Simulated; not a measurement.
# La4I2Na4, LDA with spin-orbit coupling: a self-consistent calculation at fixed positions

Program: an electronic-structure code (development build), plane waves with its own PAW datasets. The cell is a known structure type with other elements put in, at an estimated volume. It was generated, and needn't be a real material.

## Input

Lengths are in Å, energies in eV and positions fractional. Keys for the starting density, mixing and convergence are left out.

```yaml
crystal:
  lattice:
    - [4.361125, 0.0, 0.0]
    - [-2.180563, 3.776849, 0.0]
    - [0.0, 0.0, 19.12459]
  atoms:
    - { symbol: La, position: [0.0, 0.0, 0.39078] }
    - { symbol: La, position: [0.0, 0.0, 0.89078] }
    - { symbol: La, position: [0.0, 0.0, 0.10922] }
    - { symbol: La, position: [0.0, 0.0, 0.60922] }
    - { symbol: I, position: [0.6667, 0.3333, 0.25] }
    - { symbol: I, position: [0.3334, 0.6667, 0.75] }
    - { symbol: Na, position: [0.6667, 0.3333, 0.50262] }
    - { symbol: Na, position: [0.3334, 0.6667, 0.00262] }
    - { symbol: Na, position: [0.6667, 0.3333, 0.99738] }
    - { symbol: Na, position: [0.3333, 0.6666, 0.49738] }
kpoints:
  mp_grid: { grid: [5, 5, 1], shift: [0.0, 0.0, 0.5] }
magnetization:
  noncollinear: true
  spin_orbit: true
scf:
  occupations: { method: fermi_dirac, width: 0.0939 }
hamiltonian:
  pseudopotentials: { kind: paw_fr }
  xc: lda
basis:
  ecutwfc: 420
```

## Result

- Free energy: -44907.3153 eV per cell, -4490.7315 eV per atom (its zero depends on the PAW datasets)
- Energy extrapolated to zero smearing: -44907.1355 eV per cell
- Valence electrons: 114
- k-points at the start of the run: 13
- Spin: spinor wavefunctions, with every site's spin moment under 0.01 μB

Electrons near each atom are the smooth valence density's integral over a sphere (radii in Å: La 1.40, I 1.40, Na 1.40). The spheres may overlap, only waves up to 11 Å⁻¹ are summed, and the values aren't ionic charges.

| Atom | Electrons |
|---|---|
| La 1 | 8.18 |
| La 2 | 8.18 |
| La 3 | 8.18 |
| La 4 | 8.18 |
| I 5 | 15.06 |
| I 6 | 15.06 |
| Na 7 | 8.64 |
| Na 8 | 8.64 |
| Na 9 | 8.64 |
| Na 10 | 8.64 |

Long-wave Fourier components of the smooth valence density, as its integral over the cell times exp(-iG·r), in electrons:

| h k l | d, Å | Re | Im |
|---|---|---|---|
| 0 0 2 | 9.562 | 10.3 | 0.00 |
| 0 0 4 | 4.781 | 32.3 | 0.00 |
| 0 1 0 | 3.777 | -4.49 | 0.00 |
| 1 -1 0 | 3.777 | -4.51 | 0.01 |
| 1 0 0 | 3.777 | -4.50 | 0.01 |
| 0 1 1 | 3.705 | -20.1 | 0.00 |
| 0 1 -1 | 3.705 | 20.1 | 0.00 |
| 1 -1 1 | 3.705 | -20.1 | 0.01 |
| 1 -1 -1 | 3.705 | 20.1 | -0.01 |
| 1 0 1 | 3.705 | 20.1 | 0.00 |
| 1 0 -1 | 3.705 | -20.1 | 0.01 |
| 0 1 2 | 3.513 | 1.45 | 0.00 |
| 0 1 -2 | 3.513 | 1.45 | 0.00 |
| 1 -1 2 | 3.513 | 1.45 | 0.00 |

This state isn't known to be the ground state.
